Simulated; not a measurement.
# As4H12, a composed functional: a self-consistent calculation at fixed positions

Program: an electronic-structure code (development build), plane waves with its own PAW datasets. The cell matches entry 1010133 of the Crystallography Open Database, at 0.998 times its volume per atom.

## Input

Lengths are in Å, energies in eV and positions fractional. Keys for the starting density, mixing and convergence are left out.

```yaml
crystal:
  lattice:
    - [6.39585, 0.0, 0.0]
    - [0.0, 6.39585, 0.0]
    - [0.0, 0.0, 6.39585]
  atoms:
    - { symbol: As, position: [0.25, 0.25, 0.25] }
    - { symbol: As, position: [0.25, 0.75, 0.75] }
    - { symbol: As, position: [0.75, 0.75, 0.25] }
    - { symbol: As, position: [0.75, 0.25, 0.75] }
    - { symbol: H, position: [0.184, 0.5, 0.0] }
    - { symbol: H, position: [0.0, 0.684, 0.5] }
    - { symbol: H, position: [0.816, 0.5, 0.0] }
    - { symbol: H, position: [0.0, 0.316, 0.5] }
    - { symbol: H, position: [0.0, 0.184, 0.5] }
    - { symbol: H, position: [0.5, 0.0, 0.684] }
    - { symbol: H, position: [0.0, 0.816, 0.5] }
    - { symbol: H, position: [0.5, 0.0, 0.316] }
    - { symbol: H, position: [0.316, 0.5, 0.0] }
    - { symbol: H, position: [0.5, 0.0, 0.184] }
    - { symbol: H, position: [0.684, 0.5, 0.0] }
    - { symbol: H, position: [0.5, 0.0, 0.816] }
kpoints:
  mp_grid: { grid: [3, 3, 3], shift: [0.5, 0.5, 0.5] }
magnetization:
  spin_polarized: false
scf:
  occupations: { method: cold, width: 0.1084 }
  lower_state_search: "off"
hamiltonian:
  pseudopotentials: { kind: paw }
  xc: { exchange: r2scan, correlation: pbe }
basis:
  ecutwfc: 500
```

## Result

- Free energy: -19631.2932 eV per cell, -1226.9558 eV per atom (its zero depends on the PAW datasets)
- Energy extrapolated to zero smearing: -19631.2837 eV per cell
- Valence electrons: 72
- k-points at the start of the run: 4
- Spin: not polarised

Electrons near each atom are the smooth valence density's integral over a sphere (radii in Å: As 1.40, H 0.66). The spheres may overlap, only waves up to 11 Å⁻¹ are summed, and the values aren't ionic charges.

| Atom | Electrons |
|---|---|
| As 1 | 13.56 |
| As 2 | 13.56 |
| As 3 | 13.56 |
| As 4 | 13.56 |
| H 5 | 0.68 |
| H 6 | 0.68 |
| H 7 | 0.68 |
| H 8 | 0.68 |
| H 9 | 0.68 |
| H 10 | 0.68 |
| H 11 | 0.68 |
| H 12 | 0.68 |
| H 13 | 0.68 |
| H 14 | 0.68 |
| H 15 | 0.68 |
| H 16 | 0.68 |

Long-wave Fourier components of the smooth valence density, as its integral over the cell times exp(-iG·r), in electrons:

| h k l | d, Å | Re | Im |
|---|---|---|---|
| 0 1 1 | 4.522 | -2.80 | 0.00 |
| 0 1 -1 | 4.522 | -2.80 | 0.00 |
| 1 0 1 | 4.522 | -2.80 | 0.00 |
| 1 0 -1 | 4.522 | -2.80 | 0.00 |
| 1 1 0 | 4.522 | -2.80 | 0.00 |
| 1 -1 0 | 4.522 | -2.80 | 0.00 |
| 1 1 1 | 3.693 | 0.00 | 44.8 |
| 1 1 -1 | 3.693 | 0.00 | -44.8 |
| 1 -1 1 | 3.693 | 0.00 | -44.8 |
| 1 -1 -1 | 3.693 | 0.00 | 44.8 |
| 0 0 2 | 3.198 | -38.2 | 0.00 |
| 0 2 0 | 3.198 | -38.2 | 0.00 |
| 2 0 0 | 3.198 | -38.2 | 0.00 |
| 0 1 2 | 2.860 | -4.19 | 0.00 |

This state isn't known to be the ground state.
